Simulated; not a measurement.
# Ag2Ni2Se4, LDA with on-site exact exchange: a self-consistent calculation at fixed positions

Program: an electronic-structure code (development build), plane waves with its own PAW datasets. The cell is a known structure type with other elements put in, at an estimated volume. It was generated, and needn't be a real material.

## Input

Lengths are in Å, energies in eV and positions fractional. Keys for the starting density, mixing and convergence are left out.

```yaml
crystal:
  lattice:
    - [7.1745174, 0.0, 0.0]
    - [-1.79362885, 3.1066585, 0.0]
    - [0.0, 0.0, 7.01052819]
  atoms:
    - { symbol: Ag, position: [0.16665, 0.6667, 0.545] }
    - { symbol: Ag, position: [0.66665, 0.6667, 0.545] }
    - { symbol: Ni, position: [0.0, 0.0, 0.0] }
    - { symbol: Ni, position: [0.5, 0.0, 0.0] }
    - { symbol: Se, position: [0.16665, 0.6667, 0.186] }
    - { symbol: Se, position: [0.66665, 0.6667, 0.186] }
    - { symbol: Se, position: [0.33335, 0.3333, 0.814] }
    - { symbol: Se, position: [0.83335, 0.3333, 0.814] }
kpoints:
  mp_grid: { grid: [3, 6, 3], shift: [0.0, 0.0, 0.5] }
magnetization:
  spin_polarized: true
scf:
  occupations: { method: fermi_dirac }
hamiltonian:
  pseudopotentials: { kind: paw }
  xc: lda
  hubbard:
    projectors: all-electron-ortho-atomic
    sites: [{ species: Ni, l: d, exx: { coeff: 0.15 } }]
basis:
  ecutwfc: 420
```

## Result

- Free energy: -47985.8555 eV per cell, -5998.2319 eV per atom (its zero depends on the PAW datasets)
- Energy extrapolated to zero smearing: -47985.7981 eV per cell
- Valence electrons: 138
- k-points at the start of the run: 28
- Spin: collinear
- Total spin moment of the cell: about 2.1 μB

Electrons near each atom are the smooth valence density's integral over a sphere (radii in Å: Ag 1.40, Ni 1.38, Se 1.40). The spheres may overlap, only waves up to 11 Å⁻¹ are summed, and the values aren't ionic charges. The spin moments are the program's own, from other spheres that don't overlap.

| Atom | Electrons | Spin moment, μB |
|---|---|---|
| Ag 1 | 17.96 | 0.01 |
| Ag 2 | 17.96 | 0.01 |
| Ni 3 | 17.77 | 0.94 |
| Ni 4 | 17.77 | 0.94 |
| Se 5 | 15.08 | 0.02 |
| Se 6 | 15.08 | 0.02 |
| Se 7 | 15.10 | 0.00 |
| Se 8 | 15.10 | 0.00 |

Long-wave Fourier components of the smooth valence density, as its integral over the cell times exp(-iG·r), in electrons:

| h k l | d, Å | Re | Im |
|---|---|---|---|
| 0 0 1 | 7.011 | 23.4 | 9.70 |
| 0 0 2 | 3.505 | 19.5 | -14.9 |
| 0 1 0 | 3.107 | -7.53 | 22.4 |
| 2 0 0 | 3.107 | -7.53 | -22.4 |
| 2 -1 0 | 3.107 | -7.57 | 22.4 |
| 0 1 1 | 2.840 | 57.3 | -23.5 |
| 0 1 -1 | 2.840 | 2.28 | -16.7 |
| 2 0 1 | 2.840 | 2.28 | 16.7 |
| 2 0 -1 | 2.840 | 57.3 | 23.5 |
| 2 -1 1 | 2.840 | 57.3 | -23.5 |
| 2 -1 -1 | 2.840 | 2.29 | -16.7 |
| 0 0 3 | 2.337 | -23.5 | 15.1 |
| 0 1 2 | 2.325 | 58.9 | 20.1 |
| 0 1 -2 | 2.325 | -4.43 | 9.35 |

This state isn't known to be the ground state.
